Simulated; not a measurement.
# O3FCs2Nd2, PBE: a self-consistent calculation at fixed positions

Program: an electronic-structure code (development build), plane waves with its own PAW datasets. The cell is a crystal's, with a point defect. It was generated, and needn't be a real material.

## Input

Lengths are in Å, energies in eV and positions fractional. Keys for the starting density, mixing and convergence are left out.

```yaml
crystal:
  lattice:
    - [3.814905, 0.058907, -0.124655]
    - [-1.856438, 3.175876, 0.039881]
    - [-0.46576, -0.096842, 13.960411]
  atoms:
    - { symbol: O, position: [0.271954, 0.664049, 0.435718] }
    - { symbol: O, position: [0.63904, 0.337671, 0.926877] }
    - { symbol: F, position: [0.272113, 0.621868, 0.077082] }
    - { symbol: O, position: [0.717853, 0.370098, 0.57366] }
    - { symbol: Cs, position: [0.694392, 0.306006, 0.239918] }
    - { symbol: Cs, position: [0.37774, 0.651255, 0.731499] }
    - { symbol: Nd, position: [0.032606, 0.993394, 0.496282] }
    - { symbol: Nd, position: [0.005913, 0.969909, 0.996237] }
kpoints:
  mp_grid: { grid: [5, 6, 2], shift: [0.0, 0.5, 0.5] }
magnetization:
  spin_polarized: false
scf:
  occupations: { method: fermi_dirac }
  lower_state_search: "off"
hamiltonian:
  pseudopotentials: { kind: paw }
  xc: pbe
basis:
  ecutwfc: 420
```

## Result

- Free energy: -28519.7305 eV per cell, -3564.9663 eV per atom (its zero depends on the PAW datasets)
- Energy extrapolated to zero smearing: -28519.1308 eV per cell
- Valence electrons: 71
- k-points at the start of the run: 30
- Spin: not polarised

Electrons near each atom are the smooth valence density's integral over a sphere (radii in Å: O 0.95, F 0.96, Cs 1.40, Nd 1.40). The spheres may overlap, only waves up to 11 Å⁻¹ are summed, and the values aren't ionic charges.

| Atom | Electrons |
|---|---|
| O 1 | 5.67 |
| O 2 | 5.62 |
| F 3 | 6.73 |
| O 4 | 5.61 |
| Cs 5 | 6.74 |
| Cs 6 | 6.73 |
| Nd 7 | 11.76 |
| Nd 8 | 11.71 |

Long-wave Fourier components of the smooth valence density, as its integral over the cell times exp(-iG·r), in electrons:

| h k l | d, Å | Re | Im |
|---|---|---|---|
| 0 0 1 | 13.937 | 0.18 | -0.30 |
| 0 0 2 | 6.968 | 24.6 | -2.80 |
| 0 0 3 | 4.646 | -0.31 | -0.35 |
| 0 0 4 | 3.484 | 17.7 | 3.70 |
| 1 0 0 | 3.318 | 5.30 | -2.92 |
| 1 0 -1 | 3.275 | 1.10 | 2.71 |
| 1 -1 0 | 3.230 | -0.46 | -3.01 |
| 0 1 0 | 3.204 | -1.32 | 1.70 |
| 1 0 1 | 3.183 | -4.39 | -2.36 |
| 1 -1 -1 | 3.181 | -0.05 | -2.74 |
| 0 1 -1 | 3.131 | -1.66 | 0.25 |
| 0 1 1 | 3.114 | 0.52 | -0.77 |
| 1 -1 1 | 3.113 | 3.33 | 3.39 |
| 1 0 -2 | 3.073 | 13.9 | -3.54 |

This state isn't known to be the ground state.
